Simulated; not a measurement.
# C4O4, PBE: a self-consistent calculation at fixed positions

Program: an electronic-structure code (development build), plane waves with its own PAW datasets. The cell is strained, with displaced atoms. It was generated, and needn't be a real material.

## Input

Lengths are in Å, energies in eV and positions fractional. Keys for the starting density, mixing and convergence are left out.

```yaml
crystal:
  lattice:
    - [5.61769748, 0.05319669, -0.03614365]
    - [0.05319669, 5.47632995, -0.02052992]
    - [-0.03614365, -0.02052992, 5.59965308]
  atoms:
    - { symbol: C, position: [0.96969893, 0.96397663, 0.9641101] }
    - { symbol: C, position: [0.52520739, 0.01595658, 0.46536235] }
    - { symbol: C, position: [0.45702636, 0.57009708, 0.04774269] }
    - { symbol: C, position: [0.05916015, 0.4386618, 0.54165145] }
    - { symbol: O, position: [0.05879816, 0.06799735, 0.05371505] }
    - { symbol: O, position: [0.41768727, 0.9330015, 0.57493431] }
    - { symbol: O, position: [0.57586708, 0.43539806, 0.9416337] }
    - { symbol: O, position: [0.92196911, 0.58109147, 0.45430021] }
kpoints:
  mp_grid: { grid: [3, 4, 3], shift: [0.0, 0.5, 0.5] }
magnetization:
  spin_polarized: false
scf:
  occupations: { method: gaussian, width: 0.0506 }
  lower_state_search: "off"
hamiltonian:
  pseudopotentials: { kind: paw }
  xc: pbe
basis:
  ecutwfc: 420
```

## Result

- Free energy: -3259.2333 eV per cell, -407.4042 eV per atom (its zero depends on the PAW datasets)
- Energy extrapolated to zero smearing: -3259.2333 eV per cell
- Valence electrons: 40
- k-points at the start of the run: 18
- Spin: not polarised

Electrons near each atom are the smooth valence density's integral over a sphere (radii in Å: C 1.06, O 0.95). The spheres may overlap, only waves up to 11 Å⁻¹ are summed, and the values aren't ionic charges.

| Atom | Electrons |
|---|---|
| C 1 | 6.14 |
| C 2 | 5.64 |
| C 3 | 4.61 |
| C 4 | 4.41 |
| O 5 | 6.50 |
| O 6 | 6.31 |
| O 7 | 5.95 |
| O 8 | 5.87 |

Long-wave Fourier components of the smooth valence density, as its integral over the cell times exp(-iG·r), in electrons:

| h k l | d, Å | Re | Im |
|---|---|---|---|
| 1 0 0 | 5.617 | 0.19 | -0.43 |
| 0 0 1 | 5.599 | 0.13 | 0.98 |
| 0 1 0 | 5.476 | 0.78 | 1.09 |
| 1 0 -1 | 3.991 | -0.04 | 4.21 |
| 1 1 0 | 3.959 | 0.33 | -6.20 |
| 1 0 1 | 3.940 | 0.72 | -2.73 |
| 0 1 -1 | 3.929 | -0.01 | -4.92 |
| 0 1 1 | 3.901 | 0.33 | -4.45 |
| 1 -1 0 | 3.884 | 0.63 | -4.36 |
| 1 1 -1 | 3.254 | 22.3 | -0.49 |
| 1 1 1 | 3.211 | 23.1 | 0.14 |
| 1 -1 -1 | 3.197 | 20.4 | 2.17 |
| 1 -1 1 | 3.186 | 21.6 | -0.79 |
| 2 0 0 | 2.808 | 16.8 | 0.66 |

This state isn't known to be the ground state.
